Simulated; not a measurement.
# CaMg2As2, PBE: a self-consistent calculation at fixed positions

Program: an electronic-structure code (development build), plane waves with its own PAW datasets. The cell is strained, with displaced atoms. It was generated, and needn't be a real material.

## Input

Lengths are in Å, energies in eV and positions fractional. Keys for the starting density, mixing and convergence are left out.

```yaml
crystal:
  lattice:
    - [2.187272, 3.849525, 0.067727]
    - [-2.243274, 3.881858, 0.020932]
    - [0.076878, 0.084093, 7.336679]
  atoms:
    - { symbol: Ca, position: [0.008442, 0.953347, 0.985555] }
    - { symbol: Mg, position: [0.310682, 0.29464, 0.643514] }
    - { symbol: Mg, position: [0.657896, 0.639498, 0.360556] }
    - { symbol: As, position: [0.38646, 0.347874, 0.243144] }
    - { symbol: As, position: [0.667302, 0.673417, 0.731589] }
kpoints:
  mp_grid: { grid: [5, 5, 3], shift: [0.5, 0.0, 0.5] }
magnetization:
  spin_polarized: false
scf:
  occupations: { method: fermi_dirac }
  lower_state_search: "off"
hamiltonian:
  pseudopotentials: { kind: paw }
  xc: pbe
basis:
  ecutwfc: 420
```

## Result

- Free energy: -15380.8109 eV per cell, -3076.1622 eV per atom (its zero depends on the PAW datasets)
- Energy extrapolated to zero smearing: -15380.8108 eV per cell
- Valence electrons: 60
- k-points at the start of the run: 38
- Spin: not polarised

Electrons near each atom are the smooth valence density's integral over a sphere (radii in Å: Ca 1.40, Mg 1.40, As 1.40). The spheres may overlap, only waves up to 11 Å⁻¹ are summed, and the values aren't ionic charges.

| Atom | Electrons |
|---|---|
| Ca 1 | 8.37 |
| Mg 2 | 8.98 |
| Mg 3 | 9.00 |
| As 4 | 14.15 |
| As 5 | 14.21 |

Long-wave Fourier components of the smooth valence density, as the integral over the cell of the density times exp(-iG·r), in electrons:

| h k l | d, Å | Re | Im |
|---|---|---|---|
| 0 0 1 | 7.334 | -3.89 | 0.81 |
| 0 1 0 | 3.868 | -13.0 | 1.29 |
| 1 1 0 | 3.865 | -9.41 | 0.78 |
| 1 0 0 | 3.819 | -15.1 | 1.47 |
| 0 0 2 | 3.667 | -19.3 | -2.36 |
| 1 1 1 | 3.452 | 22.7 | -2.55 |
| 0 1 -1 | 3.431 | 19.4 | -2.86 |
| 1 0 1 | 3.429 | 4.33 | 2.95 |
| 0 1 1 | 3.412 | 1.72 | 4.91 |
| 1 1 -1 | 3.387 | 0.74 | 11.9 |
| 1 0 -1 | 3.346 | 16.9 | -5.78 |
| 1 1 2 | 2.691 | 21.4 | 5.22 |
| 1 0 2 | 2.685 | 7.50 | -0.25 |
| 0 1 -2 | 2.671 | 25.8 | 1.63 |

This state isn't known to be the ground state.
